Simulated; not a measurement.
# Y2Se6Ag2Ba2, RPBE: a self-consistent calculation at fixed positions

Program: an electronic-structure code (development build), plane waves with its own PAW datasets. The cell is disordered. It was generated, and needn't be a real material.

## Input

Lengths are in Å, energies in eV and positions fractional. Keys for the starting density, mixing and convergence are left out.

```yaml
crystal:
  lattice:
    - [7.617754, 0.872306, -0.272071]
    - [0.199435, 6.554939, -0.840888]
    - [1.367435, 3.893376, 6.651262]
  atoms:
    - { symbol: "Y", position: [0.327176, 0.774081, 0.423955] }
    - { symbol: "Y", position: [0.600034, 0.366016, 0.680704] }
    - { symbol: Se, position: [0.613967, 0.259071, 0.330373] }
    - { symbol: Se, position: [0.491513, 0.144431, 0.094813] }
    - { symbol: Se, position: [0.926082, 0.221389, 0.444014] }
    - { symbol: Se, position: [0.973976, 0.791861, 0.66] }
    - { symbol: Ag, position: [0.603185, 0.866734, 0.650828] }
    - { symbol: Ag, position: [0.251806, 0.402579, 0.261121] }
    - { symbol: Se, position: [0.789932, 0.942765, 0.890861] }
    - { symbol: Se, position: [0.318543, 0.835472, 0.017498] }
    - { symbol: Ba, position: [0.106771, 0.277655, 0.770729] }
    - { symbol: Ba, position: [0.887954, 0.758677, 0.293658] }
kpoints:
  mp_grid: { grid: [3, 3, 3], shift: [0.5, 0.5, 0.0] }
magnetization:
  spin_polarized: false
scf:
  occupations: { method: gaussian, width: 0.0181 }
  lower_state_search: "off"
hamiltonian:
  pseudopotentials: { kind: paw }
  xc: rpbe
basis:
  ecutwfc: 420
```

## Result

- Free energy: -67683.2032 eV per cell, -5640.2669 eV per atom (its zero depends on the PAW datasets)
- Energy extrapolated to zero smearing: -67683.2022 eV per cell
- Valence electrons: 176
- k-points at the start of the run: 14
- Spin: not polarised

Electrons near each atom are the smooth valence density's integral over a sphere (radii in Å: Y 1.40, Se 1.40, Ag 1.40, Ba 1.40). The spheres may overlap, only waves up to 11 Å⁻¹ are summed, and the values aren't ionic charges.

| Atom | Electrons |
|---|---|
| Y 1 | 8.76 |
| Y 2 | 8.79 |
| Se 3 | 14.92 |
| Se 4 | 14.97 |
| Se 5 | 15.04 |
| Se 6 | 15.11 |
| Ag 7 | 18.00 |
| Ag 8 | 17.95 |
| Se 9 | 15.05 |
| Se 10 | 14.93 |
| Ba 11 | 7.39 |
| Ba 12 | 7.42 |

Long-wave Fourier components of the smooth valence density, as its integral over the cell times exp(-iG·r), in electrons:

| h k l | d, Å | Re | Im |
|---|---|---|---|
| 1 0 0 | 7.495 | -14.4 | 9.38 |
| 0 0 1 | 7.118 | -15.3 | -4.97 |
| 0 1 0 | 6.069 | 27.2 | -3.17 |
| 0 1 1 | 5.808 | -17.1 | 26.6 |
| 1 0 1 | 5.619 | -42.0 | -3.72 |
| 1 1 1 | 5.116 | -1.98 | 1.03 |
| 1 1 0 | 4.904 | -3.04 | 33.1 |
| 1 0 -1 | 4.800 | 10.2 | -28.4 |
| 1 -1 0 | 4.549 | -11.3 | 13.2 |
| 1 -1 -1 | 4.200 | 4.98 | -25.4 |
| 0 1 -1 | 3.949 | 47.4 | -13.8 |
| 2 0 0 | 3.748 | 3.90 | 3.86 |
| 0 1 2 | 3.737 | 43.8 | 6.15 |
| 1 1 2 | 3.668 | 24.3 | -10.5 |

This state isn't known to be the ground state.
